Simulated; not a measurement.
# Y3Ag2Mg3, PBE: a self-consistent calculation at fixed positions

Program: an electronic-structure code (development build), plane waves with its own PAW datasets. The cell is a crystal's, with a point defect. It was generated, and needn't be a real material.

## Input

Lengths are in Å, energies in eV and positions fractional. Keys for the starting density, mixing and convergence are left out.

```yaml
crystal:
  lattice:
    - [3.83585, 7.000992, -0.04806]
    - [-3.834598, 7.000269, 0.161968]
    - [-0.113444, 0.035522, 4.116342]
  atoms:
    - { symbol: "Y", position: [0.610658, 0.377927, 0.476813] }
    - { symbol: "Y", position: [0.40658, 0.026583, 0.492914] }
    - { symbol: "Y", position: [0.052216, 0.597703, 0.503817] }
    - { symbol: Ag, position: [0.662983, 0.730416, 0.934767] }
    - { symbol: Ag, position: [0.990544, 0.984805, 0.522551] }
    - { symbol: Mg, position: [0.184208, 0.750868, 0.961855] }
    - { symbol: Mg, position: [0.694035, 0.997364, 0.998981] }
    - { symbol: Mg, position: [0.00745, 0.22074, 0.112697] }
kpoints:
  mp_grid: { grid: [3, 3, 5], shift: [0.5, 0.0, 0.0] }
magnetization:
  spin_polarized: false
scf:
  occupations: { method: fermi_dirac }
  lower_state_search: "off"
hamiltonian:
  pseudopotentials: { kind: paw }
  xc: pbe
basis:
  ecutwfc: 420
```

## Result

- Free energy: -32496.4800 eV per cell, -4062.0600 eV per atom (its zero depends on the PAW datasets)
- Energy extrapolated to zero smearing: -32496.3462 eV per cell
- Valence electrons: 101
- k-points at the start of the run: 23
- Spin: not polarised

Electrons near each atom are the smooth valence density's integral over a sphere (radii in Å: Y 1.40, Ag 1.40, Mg 1.40). The spheres may overlap, only waves up to 11 Å⁻¹ are summed, and the values aren't ionic charges.

| Atom | Electrons |
|---|---|
| Y 1 | 8.72 |
| Y 2 | 8.83 |
| Y 3 | 8.82 |
| Ag 4 | 18.15 |
| Ag 5 | 18.25 |
| Mg 6 | 9.14 |
| Mg 7 | 9.20 |
| Mg 8 | 8.95 |

Long-wave Fourier components of the smooth valence density, as its integral over the cell times exp(-iG·r), in electrons:

| h k l | d, Å | Re | Im |
|---|---|---|---|
| 1 1 0 | 7.000 | 5.24 | -0.60 |
| 1 0 0 | 6.724 | 12.0 | 13.5 |
| 0 1 0 | 6.719 | 21.0 | 16.7 |
| 0 0 1 | 4.111 | 0.08 | 3.77 |
| 2 1 0 | 3.987 | 25.4 | -4.38 |
| 1 2 0 | 3.984 | 0.26 | -8.21 |
| 1 -1 0 | 3.831 | 9.48 | 4.44 |
| 0 1 1 | 3.598 | -16.8 | 15.8 |
| 1 0 -1 | 3.572 | -7.54 | 15.9 |
| 1 1 1 | 3.571 | -18.7 | -10.9 |
| 1 1 -1 | 3.519 | -13.2 | -6.41 |
| 2 2 0 | 3.500 | 16.9 | 15.8 |
| 1 0 1 | 3.446 | -13.5 | 7.39 |
| 0 1 -1 | 3.422 | 9.65 | 13.9 |

This state isn't known to be the ground state.
